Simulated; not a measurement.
# As2CaZn2SrPt3Al2, PBEsol: a self-consistent calculation at fixed positions

Program: an electronic-structure code (development build), plane waves with its own PAW datasets. The cell is a stack of two films. It was generated, and needn't be a real material.

## Input

Lengths are in Å, energies in eV and positions fractional. Keys for the starting density, mixing and convergence are left out.

```yaml
crystal:
  lattice:
    - [4.776377, -0.023008, 0.05924]
    - [-2.408114, 4.19628, -0.08029]
    - [0.128061, -0.126482, 10.526759]
  atoms:
    - { symbol: As, position: [0.402884, 0.607554, 0.351896] }
    - { symbol: As, position: [0.751186, 0.333399, 0.145241] }
    - { symbol: Ca, position: [0.031263, 0.034087, 0.239627] }
    - { symbol: Zn, position: [0.459225, 0.730354, 0.050634] }
    - { symbol: Zn, position: [0.706332, 0.303853, 0.414956] }
    - { symbol: Sr, position: [0.541656, 0.365532, 0.859086] }
    - { symbol: Pt, position: [0.122896, 0.428773, 0.607427] }
    - { symbol: Pt, position: [0.034877, 0.870841, 0.620828] }
    - { symbol: Pt, position: [0.543726, 0.895715, 0.60255] }
    - { symbol: Al, position: [0.293359, 0.750499, 0.881309] }
    - { symbol: Al, position: [0.936946, 0.005565, 0.83132] }
kpoints:
  mp_grid: { grid: [4, 4, 2], shift: [0.0, 0.0, 0.0] }
magnetization:
  spin_polarized: false
scf:
  occupations: { method: fermi_dirac }
  lower_state_search: "off"
hamiltonian:
  pseudopotentials: { kind: paw }
  xc: pbesol
basis:
  ecutwfc: 420
```

## Result

- Free energy: -59669.1601 eV per cell, -5424.4691 eV per atom (its zero depends on the PAW datasets)
- Energy extrapolated to zero smearing: -59669.0709 eV per cell
- Valence electrons: 134
- k-points at the start of the run: 20
- Spin: not polarised

Electrons near each atom are the smooth valence density's integral over a sphere (radii in Å: As 1.40, Ca 1.40, Zn 1.40, Sr 1.40, Pt 1.40, Al 1.40). The spheres may overlap, only waves up to 11 Å⁻¹ are summed, and the values aren't ionic charges.

| Atom | Electrons |
|---|---|
| As 1 | 13.97 |
| As 2 | 14.01 |
| Ca 3 | 8.62 |
| Zn 4 | 11.47 |
| Zn 5 | 11.15 |
| Sr 6 | 8.46 |
| Pt 7 | 17.66 |
| Pt 8 | 17.56 |
| Pt 9 | 17.73 |
| Al 10 | 2.65 |
| Al 11 | 2.43 |

Long-wave Fourier components of the smooth valence density, as its integral over the cell times exp(-iG·r), in electrons:

| h k l | d, Å | Re | Im |
|---|---|---|---|
| 0 0 1 | 10.522 | -28.8 | 2.34 |
| 0 0 2 | 5.261 | 4.68 | -32.0 |
| 0 1 0 | 4.184 | -7.92 | 4.83 |
| 1 -1 0 | 4.164 | -12.3 | 17.1 |
| 1 0 0 | 4.131 | -10.2 | 2.79 |
| 0 1 -1 | 3.920 | 6.59 | -15.1 |
| 1 -1 1 | 3.916 | 6.15 | -7.00 |
| 1 0 1 | 3.858 | 0.92 | 16.0 |
| 0 1 1 | 3.856 | -14.0 | 5.50 |
| 1 0 -1 | 3.833 | -21.4 | -0.92 |
| 1 -1 -1 | 3.828 | 2.01 | -11.6 |
| 0 0 3 | 3.507 | 16.1 | 16.8 |
| 1 -1 2 | 3.319 | -3.88 | 20.6 |
| 0 1 -2 | 3.313 | -13.9 | 21.9 |

This state isn't known to be the ground state.
